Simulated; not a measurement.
# B4V10Co2, a composed functional: a self-consistent calculation at fixed positions

Program: an electronic-structure code (development build), plane waves with its own PAW datasets. The cell is a known structure type with other elements put in, then strained and with its atoms displaced. It was generated, and needn't be a real material.

## Input

Lengths are in Å, energies in eV and positions fractional. Keys for the starting density, mixing and convergence are left out.

```yaml
crystal:
  lattice:
    - [0.066548, 5.872365, -0.022108]
    - [5.786818, 0.066548, 0.009399]
    - [2.917956, 2.989985, -5.330582]
  atoms:
    - { symbol: B, position: [0.88259, 0.387937, 0.00202] }
    - { symbol: B, position: [0.380516, 0.112691, 0.003287] }
    - { symbol: B, position: [0.112414, 0.624214, 0.00407] }
    - { symbol: B, position: [0.633774, 0.889712, 0.977341] }
    - { symbol: V, position: [0.005523, 0.99217, 0.986111] }
    - { symbol: V, position: [0.506086, 0.5327, 0.964858] }
    - { symbol: V, position: [0.800177, 0.273982, 0.731266] }
    - { symbol: V, position: [0.301047, 0.46846, 0.718508] }
    - { symbol: V, position: [0.458578, 0.948625, 0.724515] }
    - { symbol: V, position: [0.975228, 0.824434, 0.715552] }
    - { symbol: V, position: [0.680076, 0.547264, 0.285651] }
    - { symbol: V, position: [0.196922, 0.716596, 0.290451] }
    - { symbol: V, position: [0.023377, 0.189049, 0.284321] }
    - { symbol: V, position: [0.500574, 0.011227, 0.284589] }
    - { symbol: Co, position: [0.260488, 0.22581, 0.496085] }
    - { symbol: Co, position: [0.748673, 0.747279, 0.489481] }
kpoints:
  mp_grid: { grid: [4, 4, 4], shift: [0.0, 0.5, 0.5] }
magnetization:
  spin_polarized: false
scf:
  occupations: { method: fermi_dirac }
  lower_state_search: "off"
hamiltonian:
  pseudopotentials: { kind: paw }
  xc: { exchange: r2scan, correlation: pbe }
basis:
  ecutwfc: 500
```

## Result

- Free energy: -40060.7972 eV per cell, -2503.7998 eV per atom (its zero depends on the PAW datasets)
- Energy extrapolated to zero smearing: -40060.5781 eV per cell
- Valence electrons: 176
- k-points at the start of the run: 32
- Spin: not polarised

Electrons near each atom are the smooth valence density's integral over a sphere (radii in Å: B 1.15, V 1.40, Co 1.39). The spheres may overlap, only waves up to 11 Å⁻¹ are summed, and the values aren't ionic charges.

| Atom | Electrons |
|---|---|
| B 1 | 2.99 |
| B 2 | 3.19 |
| B 3 | 3.16 |
| B 4 | 3.32 |
| V 5 | 12.84 |
| V 6 | 12.69 |
| V 7 | 12.55 |
| V 8 | 12.48 |
| V 9 | 12.67 |
| V 10 | 12.67 |
| V 11 | 12.49 |
| V 12 | 12.48 |
| V 13 | 12.40 |
| V 14 | 12.58 |
| Co 15 | 17.34 |
| Co 16 | 17.33 |

Long-wave Fourier components of the smooth valence density, as its integral over the cell times exp(-iG·r), in electrons:

| h k l | d, Å | Re | Im |
|---|---|---|---|
| 0 0 1 | 5.324 | -16.9 | 2.70 |
| 1 0 1 | 5.158 | 0.79 | 1.50 |
| 1 0 0 | 5.125 | -1.91 | -2.85 |
| 0 1 0 | 5.091 | 7.64 | 6.37 |
| 0 1 1 | 5.077 | 0.36 | 0.15 |
| 1 1 1 | 4.169 | 20.2 | 6.63 |
| 1 -1 0 | 4.075 | 26.8 | -0.43 |
| 1 1 2 | 3.287 | -8.54 | 3.60 |
| 1 1 0 | 3.278 | -5.89 | -7.12 |
| 1 -1 1 | 3.248 | -13.5 | 3.99 |
| 1 -1 -1 | 3.224 | -6.02 | 3.01 |
| 1 0 2 | 3.048 | -0.90 | -1.67 |
| 0 1 -1 | 3.030 | -3.92 | 0.89 |
| 1 0 -1 | 3.027 | 1.59 | 1.66 |

This state isn't known to be the ground state.
